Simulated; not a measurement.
# RbNbO3, a composed functional: a self-consistent calculation at fixed positions

Program: an electronic-structure code (development build), plane waves with its own PAW datasets. The cell is strained, with displaced atoms. It was generated, and needn't be a real material.

## Input

Lengths are in Å, energies in eV and positions fractional. Keys for the starting density, mixing and convergence are left out.

```yaml
crystal:
  lattice:
    - [3.944269, -0.001878, -0.016188]
    - [-0.001878, 3.96559, 0.032522]
    - [-0.017426, 0.035008, 4.064904]
  atoms:
    - { symbol: Rb, position: [0.987121, 0.972081, 0.012056] }
    - { symbol: Nb, position: [0.50057, 0.495738, 0.509778], spin: 1.0 }
    - { symbol: O, position: [0.46723, 0.505035, 0.003072] }
    - { symbol: O, position: [0.538157, 0.989193, 0.4508] }
    - { symbol: O, position: [0.018185, 0.460894, 0.519119] }
kpoints:
  mp_grid: { grid: [3, 3, 3], shift: [0, 0, 0] }
magnetization:
  spin_polarized: true
scf:
  occupations: { method: fermi_dirac }
hamiltonian:
  pseudopotentials: { kind: paw }
  xc:
    exchange: pbe
    correlation: pbe
    exx: { coeff: 0.281, omega: 0.246 }
basis:
  ecutwfc: 420
```

## Result

The hybrid ran on the mesh above. Its free energy and density were then corrected to a 5×5×5 mesh, by adding the change that a PBE run showed between the two meshes.

- Free energy: -9530.5202 eV per cell, -1906.1040 eV per atom (its zero depends on the PAW datasets)
- Valence electrons: 40
- k-points at the start of the run: 14
- Spin: collinear, with every site's spin moment under 0.01 μB

Electrons near each atom are the smooth valence density's integral over a sphere (radii in Å: Rb 1.40, Nb 1.40, O 0.95). The spheres may overlap, only waves up to 11 Å⁻¹ are summed, and the values aren't ionic charges.

| Atom | Electrons |
|---|---|
| Rb 1 | 7.63 |
| Nb 2 | 11.83 |
| O 3 | 5.78 |
| O 4 | 5.81 |
| O 5 | 5.83 |

Long-wave Fourier components of the smooth valence density, as the integral over the cell of the density times exp(-iG·r), in electrons:

| h k l | d, Å | Re | Im |
|---|---|---|---|
| 0 0 1 | 4.064 | -7.66 | -0.97 |
| 0 1 0 | 3.965 | -7.83 | 0.02 |
| 1 0 0 | 3.944 | -7.68 | 0.04 |
| 0 1 1 | 2.862 | 5.97 | -0.69 |
| 1 0 -1 | 2.842 | 5.05 | -2.30 |
| 1 0 1 | 2.819 | 5.75 | 0.14 |
| 0 1 -1 | 2.815 | 5.25 | 4.13 |
| 1 -1 0 | 2.797 | 5.85 | 3.35 |
| 1 1 0 | 2.795 | 5.40 | 2.03 |
| 1 -1 -1 | 2.324 | 8.09 | -2.30 |
| 1 1 1 | 2.309 | 8.80 | 1.76 |
| 1 1 -1 | 2.297 | 8.15 | 0.37 |
| 1 -1 1 | 2.285 | 8.28 | -0.91 |
| 0 0 2 | 2.032 | 14.5 | 0.21 |

This state isn't known to be the ground state.
